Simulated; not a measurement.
# NdCo5, a composed functional +U: a self-consistent calculation at fixed positions

Program: an electronic-structure code (development build), plane waves with its own PAW datasets. The cell is strained, with displaced atoms. It was generated, and needn't be a real material.

## Input

Lengths are in Å, energies in eV and positions fractional. Keys for the starting density, mixing and convergence are left out.

```yaml
crystal:
  lattice:
    - [2.463169, 4.259644, -0.01605]
    - [-2.497135, 4.279254, -0.062364]
    - [0.036583, -0.03576, 3.931726]
  atoms:
    - { symbol: Nd, position: [0.008898, 0.996479, 0.005696] }
    - { symbol: Co, position: [0.498748, 0.499195, 0.507229] }
    - { symbol: Co, position: [0.496212, 0.991826, 0.503621] }
    - { symbol: Co, position: [0.997507, 0.504376, 0.48641] }
    - { symbol: Co, position: [0.329913, 0.32489, 0.99975] }
    - { symbol: Co, position: [0.657745, 0.673195, 0.998493] }
kpoints:
  mp_grid: { grid: [4, 4, 5], shift: [0.0, 0.5, 0.0] }
magnetization:
  spin_polarized: false
scf:
  occupations: { method: fermi_dirac }
hamiltonian:
  pseudopotentials: { kind: paw }
  xc: { exchange: { b88: 0.36, slater: 0.64 }, correlation: pbesol }
  hubbard:
    projectors: all-electron-ortho-atomic
    sites:
      - { species: Co, l: d, u_eff: 4.4 }
      - { species: Nd, l: f, u_eff: 4.33 }
basis:
  ecutwfc: 420
```

## Result

- Free energy: -32539.5540 eV per cell, -5423.2590 eV per atom (its zero depends on the PAW datasets)
- Energy extrapolated to zero smearing: -32539.3860 eV per cell
- Valence electrons: 99
- k-points at the start of the run: 40
- Spin: not polarised

Electrons near each atom are the smooth valence density's integral over a sphere (radii in Å: Nd 1.40, Co 1.39). The spheres may overlap, only waves up to 11 Å⁻¹ are summed, and the values aren't ionic charges.

| Atom | Electrons |
|---|---|
| Nd 1 | 11.56 |
| Co 2 | 16.98 |
| Co 3 | 17.00 |
| Co 4 | 16.98 |
| Co 5 | 16.98 |
| Co 6 | 17.01 |

Eigenvalues of the Hubbard occupation matrices (for one spin):

- Nd 1 4f: 0.01 0.01 0.02 0.02 0.02 0.49 0.99
- Co 2 3d: 0.67 0.73 0.78 0.90 0.92
- Co 3 3d: 0.68 0.73 0.78 0.90 0.91
- Co 4 3d: 0.67 0.73 0.78 0.90 0.92
- Co 5 3d: 0.69 0.69 0.85 0.87 0.89
- Co 6 3d: 0.69 0.69 0.86 0.87 0.89

Long-wave Fourier components of the smooth valence density, as its integral over the cell times exp(-iG·r), in electrons:

| h k l | d, Å | Re | Im |
|---|---|---|---|
| 0 1 0 | 4.303 | -18.7 | 1.21 |
| 1 0 0 | 4.274 | -20.3 | -1.34 |
| 1 1 0 | 4.269 | -20.6 | -1.74 |
| 0 0 1 | 3.931 | -5.39 | -0.40 |
| 0 1 -1 | 2.939 | 7.34 | -1.35 |
| 1 1 -1 | 2.918 | 5.42 | -1.23 |
| 1 0 1 | 2.903 | 5.77 | -2.86 |
| 1 0 -1 | 2.883 | 5.85 | 1.55 |
| 0 1 1 | 2.866 | 6.98 | -0.35 |
| 1 1 1 | 2.866 | 5.48 | 0.88 |
| 1 -1 0 | 2.480 | 16.0 | 0.23 |
| 1 2 0 | 2.477 | 16.0 | -0.98 |
| 2 1 0 | 2.460 | 15.8 | 2.28 |
| 0 2 0 | 2.151 | 22.3 | 0.62 |

This state isn't known to be the ground state.
